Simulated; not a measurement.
# NiSnTi, PBE with spin-orbit coupling: a self-consistent calculation at fixed positions

Program: an electronic-structure code (development build), plane waves with its own PAW datasets. The cell is strained, with displaced atoms. It was generated, and needn't be a real material.

## Input

Lengths are in Å, energies in eV and positions fractional. Keys for the starting density, mixing and convergence are left out.

```yaml
crystal:
  lattice:
    - [-0.027084, 2.807466, 2.844309]
    - [2.919973, -0.031373, 2.848599]
    - [2.926328, 2.81811, -0.037728]
  atoms:
    - { symbol: Ni, position: [0.510174, 0.525432, 0.456874] }
    - { symbol: Sn, position: [0.275963, 0.229719, 0.318357] }
    - { symbol: Ti, position: [0.06671, 0.960977, 0.994315] }
kpoints:
  mp_grid: { grid: [5, 5, 5], shift: [0.0, 0.0, 0.5] }
magnetization:
  noncollinear: true
  spin_orbit: true
scf:
  occupations: { method: fermi_dirac, width: 0.1029 }
hamiltonian:
  pseudopotentials: { kind: paw_fr }
  xc: pbe
basis:
  ecutwfc: 420
```

## Result

- Free energy: -14363.8321 eV per cell, -4787.9440 eV per atom (its zero depends on the PAW datasets)
- Energy extrapolated to zero smearing: -14363.8052 eV per cell
- Valence electrons: 44
- k-points at the start of the run: 63
- Spin: spinor wavefunctions, with every site's spin moment under 0.01 μB

Electrons near each atom are the smooth valence density's integral over a sphere (radii in Å: Ni 1.38, Sn 1.40, Ti 1.40). The spheres may overlap, only waves up to 11 Å⁻¹ are summed, and the values aren't ionic charges.

| Atom | Electrons |
|---|---|
| Ni 1 | 18.07 |
| Sn 2 | 13.15 |
| Ti 3 | 11.32 |

Long-wave Fourier components of the smooth valence density, as the integral over the cell of the density times exp(-iG·r), in electrons:

| h k l | d, Å | Re | Im |
|---|---|---|---|
| 0 0 1 | 3.342 | -9.62 | -11.7 |
| 0 1 0 | 3.333 | -5.35 | -4.58 |
| 1 0 0 | 3.324 | -8.50 | -11.1 |
| 1 1 1 | 3.284 | -2.51 | 6.07 |
| 0 1 1 | 2.937 | 12.6 | 5.91 |
| 1 1 0 | 2.865 | 12.0 | -3.89 |
| 1 0 1 | 2.828 | 12.9 | 4.50 |
| 1 0 -1 | 2.063 | 19.9 | -4.30 |
| 1 -1 0 | 2.045 | 19.6 | -3.58 |
| 1 2 1 | 2.039 | 20.5 | -2.40 |
| 1 1 2 | 2.030 | 18.2 | -1.29 |
| 0 1 -1 | 2.028 | 18.8 | -0.62 |
| 2 1 1 | 1.998 | 18.8 | -5.79 |
| 1 -1 -1 | 1.767 | -6.72 | 3.19 |

This state isn't known to be the ground state.
